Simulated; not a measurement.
# NaCl, PBE with spin-orbit coupling: a self-consistent calculation at fixed positions

Program: an electronic-structure code (development build), plane waves with its own PAW datasets. The cell is strained, with displaced atoms. It was generated, and needn't be a real material.

## Input

Lengths are in Å, energies in eV and positions fractional. Keys for the starting density, mixing and convergence are left out.

```yaml
crystal:
  lattice:
    - [-0.01299, 2.91399, 2.893879]
    - [2.90135, 0.001773, 2.879116]
    - [2.913822, 2.911698, -0.010699]
  atoms:
    - { symbol: Na, position: [0.996633, 0.107869, 0.002485] }
    - { symbol: Cl, position: [0.626548, 0.522699, 0.46938] }
kpoints:
  mp_grid: { grid: [5, 5, 5], shift: [0.5, 0.5, 0.0] }
magnetization:
  noncollinear: true
  spin_orbit: true
scf:
  occupations: { method: fermi_dirac }
hamiltonian:
  pseudopotentials: { kind: paw_fr }
  xc: pbe
basis:
  ecutwfc: 420
```

## Result

- Free energy: -2569.4804 eV per cell, -1284.7402 eV per atom (its zero depends on the PAW datasets)
- Energy extrapolated to zero smearing: -2569.4804 eV per cell
- Valence electrons: 16
- k-points at the start of the run: 63
- Spin: spinor wavefunctions, with every site's spin moment under 0.01 μB

Electrons near each atom are the smooth valence density's integral over a sphere (radii in Å: Na 1.40, Cl 1.28). The spheres may overlap, only waves up to 11 Å⁻¹ are summed, and the values aren't ionic charges.

| Atom | Electrons |
|---|---|
| Na 1 | 8.26 |
| Cl 2 | 6.24 |

Long-wave Fourier components of the smooth valence density, as its integral over the cell times exp(-iG·r), in electrons:

| h k l | d, Å | Re | Im |
|---|---|---|---|
| 1 0 0 | 3.367 | 4.06 | 3.14 |
| 0 0 1 | 3.364 | 2.87 | -0.91 |
| 1 1 1 | 3.347 | 2.40 | -1.52 |
| 0 1 0 | 3.344 | 1.32 | -3.78 |
| 0 1 1 | 2.914 | 8.45 | -4.03 |
| 1 0 1 | 2.912 | 9.37 | -1.89 |
| 1 1 0 | 2.892 | 7.18 | -6.71 |
| 1 0 -1 | 2.062 | 6.28 | -1.06 |
| 1 -1 0 | 2.060 | 5.36 | 2.59 |
| 1 1 2 | 2.060 | 5.49 | -4.25 |
| 2 1 1 | 2.053 | 4.37 | -4.79 |
| 0 1 -1 | 2.050 | 5.69 | -3.83 |
| 1 2 1 | 2.044 | 2.11 | -6.43 |
| 1 -1 -1 | 1.760 | 3.12 | 3.72 |

This state isn't known to be the ground state.
